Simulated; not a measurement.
# F11Ag2Pd2, r2SCAN: a self-consistent calculation at fixed positions

Program: an electronic-structure code (development build), plane waves with its own PAW datasets. The cell is a crystal's, with a point defect. It was generated, and needn't be a real material.

## Input

Lengths are in Å, energies in eV and positions fractional. Keys for the starting density, mixing and convergence are left out.

```yaml
crystal:
  lattice:
    - [2.338404, 4.30494, -0.033425]
    - [-4.915975, 0.025155, 0.026636]
    - [-2.26255, -1.297796, 9.503408]
  atoms:
    - { symbol: F, position: [0.606508, 0.030972, 0.870098] }
    - { symbol: F, position: [0.008581, 0.473786, 0.35031] }
    - { symbol: F, position: [0.966761, 0.494396, 0.639022] }
    - { symbol: Ag, position: [0.525011, 0.504331, 0.492142] }
    - { symbol: F, position: [0.759194, 0.839606, 0.341627] }
    - { symbol: F, position: [0.257107, 0.102906, 0.638582] }
    - { symbol: Ag, position: [0.013661, 0.012917, 0.989433] }
    - { symbol: F, position: [0.451867, 0.215092, 0.36245] }
    - { symbol: F, position: [0.547656, 0.86136, 0.644326] }
    - { symbol: F, position: [0.041134, 0.270341, 0.149961] }
    - { symbol: F, position: [0.015673, 0.696853, 0.885945] }
    - { symbol: F, position: [0.634223, 0.522438, 0.136663] }
    - { symbol: F, position: [0.348104, 0.475038, 0.86803] }
    - { symbol: Pd, position: [0.644031, 0.170802, 0.240489] }
    - { symbol: Pd, position: [0.27621, 0.73793, 0.7517] }
kpoints:
  mp_grid: { grid: [4, 4, 2], shift: [0.0, 0.5, 0.5] }
magnetization:
  spin_polarized: false
scf:
  occupations: { method: fermi_dirac }
  lower_state_search: "off"
hamiltonian:
  pseudopotentials: { kind: paw }
  xc: r2scan
basis:
  ecutwfc: 500
```

## Result

- Free energy: -38070.0286 eV per cell, -2538.0019 eV per atom (its zero depends on the PAW datasets)
- Energy extrapolated to zero smearing: -38069.9096 eV per cell
- Valence electrons: 151
- k-points at the start of the run: 16
- Spin: not polarised

Electrons near each atom are the smooth valence density's integral over a sphere (radii in Å: F 0.96, Ag 1.40, Pd 1.40). The spheres may overlap, only waves up to 11 Å⁻¹ are summed, and the values aren't ionic charges.

| Atom | Electrons |
|---|---|
| F 1 | 6.74 |
| F 2 | 6.62 |
| F 3 | 6.80 |
| Ag 4 | 17.96 |
| F 5 | 6.72 |
| F 6 | 6.75 |
| Ag 7 | 17.89 |
| F 8 | 6.82 |
| F 9 | 6.86 |
| F 10 | 6.64 |
| F 11 | 6.74 |
| F 12 | 6.74 |
| F 13 | 6.96 |
| Pd 14 | 17.93 |
| Pd 15 | 19.82 |

Long-wave Fourier components of the smooth valence density, as its integral over the cell times exp(-iG·r), in electrons:

| h k l | d, Å | Re | Im |
|---|---|---|---|
| 0 0 1 | 9.485 | -1.07 | 3.52 |
| 0 0 2 | 4.742 | -9.95 | 8.30 |
| 0 1 0 | 4.286 | -2.22 | -1.95 |
| 1 0 0 | 4.274 | -10.4 | 0.52 |
| 1 -1 -1 | 4.157 | 9.45 | 15.7 |
| 0 1 1 | 4.138 | -10.4 | 0.42 |
| 1 0 -1 | 4.121 | -5.09 | -5.13 |
| 1 -1 0 | 4.053 | -0.35 | 0.39 |
| 0 1 -1 | 3.709 | 54.3 | -2.41 |
| 1 0 1 | 3.705 | 59.3 | 0.71 |
| 1 -1 -2 | 3.602 | 50.2 | -6.20 |
| 0 1 2 | 3.438 | -11.4 | -0.45 |
| 1 0 -2 | 3.425 | 9.53 | 3.72 |
| 1 -1 1 | 3.408 | -2.36 | -4.52 |

This state isn't known to be the ground state.
